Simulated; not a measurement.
# Fe2Al2, r2SCAN +U: a self-consistent calculation at fixed positions

Program: an electronic-structure code (development build), plane waves with its own PAW datasets. The cell is strained, with displaced atoms. It was generated, and needn't be a real material.

## Input

Lengths are in Å, energies in eV and positions fractional. Keys for the starting density, mixing and convergence are left out.

```yaml
crystal:
  lattice:
    - [2.913123, -0.028015, -2.871871]
    - [-0.011166, 2.923436, 0.01685]
    - [2.966939, 0.005684, 2.925686]
  atoms:
    - { symbol: Fe, position: [0.949804, 0.456924, 0.489481], spin: 4.0 }
    - { symbol: Fe, position: [0.51079, 0.419448, 0.004128], spin: 4.0 }
    - { symbol: Al, position: [0.936921, 0.03114, 0.013644], spin: 0.0 }
    - { symbol: Al, position: [0.449709, 0.972885, 0.415332], spin: 0.0 }
kpoints:
  mp_grid: { grid: [5, 6, 4], shift: [0.5, 0.5, 0.5] }
magnetization:
  spin_polarized: true
scf:
  occupations: { method: gaussian, width: 0.0935 }
  lower_state_search: full
hamiltonian:
  pseudopotentials: { kind: paw }
  xc: r2scan
  hubbard: { projectors: atomic, sites: [{ species: Fe, l: d, u_eff: 1.73 }] }
basis:
  ecutwfc: 500
```

## Result

- Free energy: -10049.6283 eV per cell, -2512.4071 eV per atom (its zero depends on the PAW datasets)
- Energy extrapolated to zero smearing: -10049.6257 eV per cell
- Valence electrons: 38
- k-points at the start of the run: 60
- Spin: collinear
- Total spin moment of the cell: about -0.2 μB

Electrons near each atom are the smooth valence density's integral over a sphere (radii in Å: Fe 1.40, Al 1.40). The spheres may overlap, only waves up to 11 Å⁻¹ are summed, and the values aren't ionic charges. The spin moments are the program's own, from other spheres that don't overlap.

| Atom | Electrons | Spin moment, μB |
|---|---|---|
| Fe 1 | 15.92 | -2.24 |
| Fe 2 | 16.17 | 1.93 |
| Al 3 | 2.88 | 0.01 |
| Al 4 | 2.79 | 0.00 |

Long-wave Fourier components of the smooth valence density, as its integral over the cell times exp(-iG·r), in electrons:

| h k l | d, Å | Re | Im |
|---|---|---|---|
| 0 0 1 | 4.166 | 0.25 | -2.09 |
| 1 0 0 | 4.090 | -0.69 | 5.16 |
| 1 0 1 | 2.940 | -21.1 | -2.54 |
| 0 1 0 | 2.923 | -19.8 | -8.62 |
| 1 0 -1 | 2.898 | -21.3 | -2.18 |
| 0 1 1 | 2.396 | 0.51 | -1.41 |
| 1 -1 0 | 2.394 | -1.63 | -5.75 |
| 0 1 -1 | 2.390 | 1.20 | -3.01 |
| 1 1 0 | 2.363 | 0.76 | -1.26 |
| 0 0 2 | 2.083 | 17.2 | 0.60 |
| 1 -1 1 | 2.081 | 15.6 | -4.07 |
| 1 -1 -1 | 2.070 | 15.8 | -4.73 |
| 1 1 1 | 2.065 | 14.6 | 8.60 |
| 1 1 -1 | 2.046 | 14.8 | 8.05 |

This state isn't known to be the ground state.
